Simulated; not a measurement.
# LaIr3B2, a composed functional: a self-consistent calculation at fixed positions

Program: an electronic-structure code (development build), plane waves with its own PAW datasets. The cell is strained, with displaced atoms. It was generated, and needn't be a real material.

## Input

Lengths are in Å, energies in eV and positions fractional. Keys for the starting density, mixing and convergence are left out.

```yaml
crystal:
  lattice:
    - [5.36433, -0.083905, 0.019645]
    - [-2.754829, 4.74218, 0.094801]
    - [0.011044, 0.067913, 3.227483]
  atoms:
    - { symbol: La, position: [0.012705, 0.002718, 0.956805] }
    - { symbol: Ir, position: [0.467249, 0.995453, 0.528574], spin: 1.0 }
    - { symbol: Ir, position: [0.487362, 0.52355, 0.523267], spin: -1.0 }
    - { symbol: Ir, position: [0.969815, 0.488297, 0.463466], spin: 1.0 }
    - { symbol: B, position: [0.324729, 0.629523, 0.004037] }
    - { symbol: B, position: [0.679702, 0.352698, 0.967659] }
kpoints:
  mp_grid: { grid: [2, 2, 3], shift: [0, 0, 0] }
magnetization:
  spin_polarized: true
scf:
  occupations: { method: fermi_dirac }
hamiltonian:
  pseudopotentials: { kind: paw }
  xc:
    exchange: pbe
    correlation: pbe
    exx: { coeff: 0.471, omega: 0.272 }
basis:
  ecutwfc: 420
```

## Result

The hybrid ran on the mesh above. Its free energy and density were then corrected to a 4×4×6 mesh, by adding the change that a PBE run showed between the two meshes.

- Free energy: -42390.6632 eV per cell, -7065.1105 eV per atom (its zero depends on the PAW datasets)
- Valence electrons: 68
- k-points at the start of the run: 8
- Spin: collinear
- Total spin moment of the cell: about 0.3 μB

Electrons near each atom are the smooth valence density's integral over a sphere (radii in Å: La 1.40, Ir 1.40, B 1.15). The spheres may overlap, only waves up to 11 Å⁻¹ are summed, and the values aren't ionic charges. The spin moments are the program's own, from other spheres that don't overlap.

| Atom | Electrons | Spin moment, μB |
|---|---|---|
| La 1 | 8.35 | 0.01 |
| Ir 2 | 16.32 | 0.05 |
| Ir 3 | 16.58 | 0.02 |
| Ir 4 | 16.55 | 0.03 |
| B 5 | 3.22 | 0.03 |
| B 6 | 3.12 | 0.04 |

Long-wave Fourier components of the smooth valence density, as its integral over the cell times exp(-iG·r), in electrons:

| h k l | d, Å | Re | Im |
|---|---|---|---|
| 1 -1 0 | 4.721 | -8.34 | -1.23 |
| 0 1 0 | 4.695 | -9.11 | 1.12 |
| 1 0 0 | 4.595 | -8.34 | -1.80 |
| 0 0 1 | 3.225 | -24.1 | 2.56 |
| 1 -2 0 | 2.741 | -3.09 | -4.83 |
| 0 1 1 | 2.714 | 10.2 | 2.10 |
| 1 -1 -1 | 2.681 | 10.7 | -2.04 |
| 2 -1 0 | 2.681 | -3.58 | -2.84 |
| 1 0 1 | 2.675 | 11.5 | -3.51 |
| 1 1 0 | 2.667 | -3.25 | -5.20 |
| 1 -1 1 | 2.645 | 10.6 | 2.89 |
| 0 1 -1 | 2.606 | 9.96 | -3.93 |
| 1 0 -1 | 2.605 | 9.80 | 4.58 |
| 2 -2 0 | 2.360 | 22.1 | 7.57 |

This state isn't known to be the ground state.
